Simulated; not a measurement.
# Cl8Ag2Au2, r2SCAN: a self-consistent calculation at fixed positions

Program: an electronic-structure code (development build), plane waves with its own PAW datasets. The cell matches entry 7209314 of the Crystallography Open Database, at 1.000 times its volume per atom.

## Input

Lengths are in Å, energies in eV and positions fractional. Keys for the starting density, mixing and convergence are left out.

```yaml
crystal:
  lattice:
    - [0.0, 4.100367, 0.0]
    - [3.073505, -2.050183, 5.505179]
    - [10.147452, 2.050183, -5.505179]
  atoms:
    - { symbol: Cl, position: [0.3042, 0.1299, 0.1467] }
    - { symbol: Cl, position: [0.821, 0.3701, 0.3533] }
    - { symbol: Cl, position: [0.6958, 0.8701, 0.8533] }
    - { symbol: Cl, position: [0.179, 0.6299, 0.6467] }
    - { symbol: Cl, position: [0.2339, 0.3246, 0.9112] }
    - { symbol: Cl, position: [0.3205, 0.1754, 0.5888] }
    - { symbol: Cl, position: [0.7661, 0.6754, 0.0888] }
    - { symbol: Cl, position: [0.6795, 0.8246, 0.4112] }
    - { symbol: Ag, position: [0.7415, 0.25, 0.75] }
    - { symbol: Ag, position: [0.2585, 0.75, 0.25] }
    - { symbol: Au, position: [0.0, 0.0, 0.0] }
    - { symbol: Au, position: [0.5, 0.5, 0.5] }
kpoints:
  mp_grid: { grid: [5, 3, 2], shift: [0.0, 0.5, 0.0] }
magnetization:
  spin_polarized: false
scf:
  occupations: { method: fermi_dirac }
  lower_state_search: "off"
hamiltonian:
  pseudopotentials: { kind: paw }
  xc: r2scan
basis:
  ecutwfc: 500
```

## Result

- Free energy: -50209.4515 eV per cell, -4184.1210 eV per atom (its zero depends on the PAW datasets)
- Energy extrapolated to zero smearing: -50209.4499 eV per cell
- Valence electrons: 132
- k-points at the start of the run: 16
- Spin: not polarised

Electrons near each atom are the smooth valence density's integral over a sphere (radii in Å: Cl 1.28, Ag 1.40, Au 1.40). The spheres may overlap, only waves up to 11 Å⁻¹ are summed, and the values aren't ionic charges.

| Atom | Electrons |
|---|---|
| Cl 1 | 6.23 |
| Cl 2 | 6.23 |
| Cl 3 | 6.23 |
| Cl 4 | 6.23 |
| Cl 5 | 6.24 |
| Cl 6 | 6.24 |
| Cl 7 | 6.24 |
| Cl 8 | 6.24 |
| Ag 9 | 17.84 |
| Ag 10 | 17.84 |
| Au 11 | 18.05 |
| Au 12 | 18.05 |

Long-wave Fourier components of the smooth valence density, as its integral over the cell times exp(-iG·r), in electrons:

| h k l | d, Å | Re | Im |
|---|---|---|---|
| 0 0 2 | 5.772 | 3.10 | 0.00 |
| 0 1 1 | 5.561 | 63.7 | 0.00 |
| 0 1 -1 | 5.505 | 2.13 | 0.00 |
| 1 0 1 | 3.847 | 7.08 | 0.00 |
| 1 -1 0 | 3.847 | 7.08 | 0.00 |
| 1 0 0 | 3.843 | -3.61 | 0.00 |
| 1 -1 1 | 3.843 | 3.61 | 0.00 |
| 1 0 2 | 3.484 | -14.0 | 0.00 |
| 1 -1 -1 | 3.484 | 14.0 | 0.00 |
| 1 0 -1 | 3.473 | 45.4 | 0.00 |
| 1 -1 2 | 3.473 | 45.4 | 0.00 |
| 0 1 3 | 3.302 | -1.89 | 0.00 |
| 0 1 -3 | 3.267 | 32.8 | 0.00 |
| 0 2 0 | 3.152 | -11.8 | 0.00 |

This state isn't known to be the ground state.
